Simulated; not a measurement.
# Cr2F6, PBE: a self-consistent calculation at fixed positions

Program: an electronic-structure code (development build), plane waves with its own PAW datasets. The cell matches entry 2102657 of the Crystallography Open Database, at 0.996 times its volume per atom.

## Input

Lengths are in Å, energies in eV and positions fractional. Keys for the starting density, mixing and convergence are left out.

```yaml
crystal:
  lattice:
    - [2.328714, 4.033445, 0.0]
    - [-2.328714, 4.033445, 0.0]
    - [0.0, -2.688963, 4.391228]
  atoms:
    - { symbol: Cr, position: [0.0, 0.0, 0.0] }
    - { symbol: Cr, position: [0.5, 0.5, 0.5] }
    - { symbol: F, position: [0.908, 0.592, 0.75] }
    - { symbol: F, position: [0.25, 0.908, 0.75] }
    - { symbol: F, position: [0.592, 0.25, 0.75] }
    - { symbol: F, position: [0.092, 0.408, 0.25] }
    - { symbol: F, position: [0.75, 0.092, 0.25] }
    - { symbol: F, position: [0.408, 0.75, 0.25] }
kpoints:
  mp_grid: { grid: [5, 5, 4], shift: [0.0, 0.0, 0.0] }
magnetization:
  spin_polarized: false
scf:
  occupations: { method: fermi_dirac }
  lower_state_search: "off"
hamiltonian:
  pseudopotentials: { kind: paw }
  xc: pbe
basis:
  ecutwfc: 420
```

## Result

- Free energy: -11606.7180 eV per cell, -1450.8397 eV per atom (its zero depends on the PAW datasets)
- Energy extrapolated to zero smearing: -11606.5149 eV per cell
- Valence electrons: 70
- k-points at the start of the run: 33
- Spin: not polarised

Electrons near each atom are the smooth valence density's integral over a sphere (radii in Å: Cr 1.40, F 0.96). The spheres may overlap, only waves up to 11 Å⁻¹ are summed, and the values aren't ionic charges.

| Atom | Electrons |
|---|---|
| Cr 1 | 14.61 |
| Cr 2 | 14.61 |
| F 3 | 6.76 |
| F 4 | 6.76 |
| F 5 | 6.76 |
| F 6 | 6.76 |
| F 7 | 6.76 |
| F 8 | 6.76 |

Long-wave Fourier components of the smooth valence density, as its integral over the cell times exp(-iG·r), in electrons:

| h k l | d, Å | Re | Im |
|---|---|---|---|
| 1 0 -1 | 3.440 | 21.0 | 0.00 |
| 0 1 -1 | 3.440 | 21.0 | 0.00 |
| 1 1 0 | 3.440 | 21.0 | 0.00 |
| 0 1 1 | 2.551 | 15.6 | 0.00 |
| 1 0 1 | 2.551 | 15.6 | 0.00 |
| 1 1 -2 | 2.551 | 15.6 | 0.00 |
| 1 -1 0 | 2.329 | 1.64 | 0.00 |
| 2 1 -1 | 2.329 | 1.64 | 0.00 |
| 1 2 -1 | 2.329 | 1.64 | 0.00 |
| 0 0 2 | 2.196 | -11.6 | 0.00 |
| 2 1 -2 | 2.057 | 21.2 | 0.00 |
| 1 2 0 | 2.057 | 21.2 | 0.00 |
| 1 2 -2 | 2.057 | -21.2 | 0.00 |
| 1 -1 1 | 2.057 | 21.2 | 0.00 |

This state isn't known to be the ground state.
